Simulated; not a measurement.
# CsIn3Ga2S8, a composed functional: a self-consistent calculation at fixed positions

Program: an electronic-structure code (development build), plane waves with its own PAW datasets. The cell is a known structure type with other elements put in, then strained and with its atoms displaced. It was generated, and needn't be a real material.

## Input

Lengths are in Å, energies in eV and positions fractional. Keys for the starting density, mixing and convergence are left out.

```yaml
crystal:
  lattice:
    - [3.928821, 6.825048, -0.004927]
    - [-4.008526, 6.871065, -0.026752]
    - [0.017576, -0.014729, 6.391787]
  atoms:
    - { symbol: Cs, position: [0.00652, 0.008079, 0.499345] }
    - { symbol: In, position: [0.507929, 0.500574, 0.010785] }
    - { symbol: In, position: [0.996636, 0.503955, 0.000419] }
    - { symbol: In, position: [0.4929, 0.00251, 0.991326] }
    - { symbol: Ga, position: [0.658224, 0.668184, 0.590629] }
    - { symbol: Ga, position: [0.34359, 0.329226, 0.403287] }
    - { symbol: S, position: [0.663616, 0.666729, 0.235513] }
    - { symbol: S, position: [0.335663, 0.332753, 0.7614] }
    - { symbol: S, position: [0.824478, 0.362495, 0.756035] }
    - { symbol: S, position: [0.827619, 0.812449, 0.762038] }
    - { symbol: S, position: [0.354896, 0.820188, 0.763403] }
    - { symbol: S, position: [0.172058, 0.650933, 0.235959] }
    - { symbol: S, position: [0.639201, 0.190332, 0.23471] }
    - { symbol: S, position: [0.183317, 0.174034, 0.234857] }
kpoints:
  mp_grid: { grid: [3, 3, 3], shift: [0.0, 0.5, 0.5] }
magnetization:
  spin_polarized: false
scf:
  occupations: { method: methfessel_paxton, width: 0.1185 }
  lower_state_search: "off"
hamiltonian:
  pseudopotentials: { kind: paw }
  xc: { exchange: r2scan, correlation: pbesol }
basis:
  ecutwfc: 500
```

## Result

- Free energy: -37429.5542 eV per cell, -2673.5396 eV per atom (its zero depends on the PAW datasets)
- Energy extrapolated to zero smearing: -37429.5542 eV per cell
- Valence electrons: 122
- k-points at the start of the run: 14
- Spin: not polarised

Electrons near each atom are the smooth valence density's integral over a sphere (radii in Å: Cs 1.40, In 1.40, Ga 1.40, S 1.32). The spheres may overlap, only waves up to 11 Å⁻¹ are summed, and the values aren't ionic charges.

| Atom | Electrons |
|---|---|
| Cs 1 | 6.84 |
| In 2 | 11.25 |
| In 3 | 11.24 |
| In 4 | 11.22 |
| Ga 5 | 12.11 |
| Ga 6 | 12.08 |
| S 7 | 5.41 |
| S 8 | 5.37 |
| S 9 | 5.37 |
| S 10 | 5.34 |
| S 11 | 5.37 |
| S 12 | 5.32 |
| S 13 | 5.39 |
| S 14 | 5.36 |

Long-wave Fourier components of the smooth valence density, as its integral over the cell times exp(-iG·r), in electrons:

| h k l | d, Å | Re | Im |
|---|---|---|---|
| 0 1 0 | 6.902 | -18.8 | 0.01 |
| 1 1 0 | 6.848 | -17.6 | -1.81 |
| 1 0 0 | 6.833 | -19.6 | -0.17 |
| 0 0 1 | 6.392 | 10.3 | -0.50 |
| 0 1 -1 | 4.706 | 5.10 | -0.52 |
| 1 1 -1 | 4.683 | -19.4 | 1.53 |
| 1 0 1 | 4.673 | -17.3 | 0.71 |
| 0 1 1 | 4.673 | -18.9 | 1.36 |
| 1 0 -1 | 4.662 | 5.47 | -0.59 |
| 1 1 1 | 4.662 | 4.53 | -1.44 |
| 1 2 0 | 3.977 | 16.3 | -0.47 |
| 1 -1 0 | 3.968 | 16.3 | -3.00 |
| 2 1 0 | 3.938 | 16.1 | 0.85 |
| 0 2 0 | 3.451 | 5.05 | -1.25 |

This state isn't known to be the ground state.
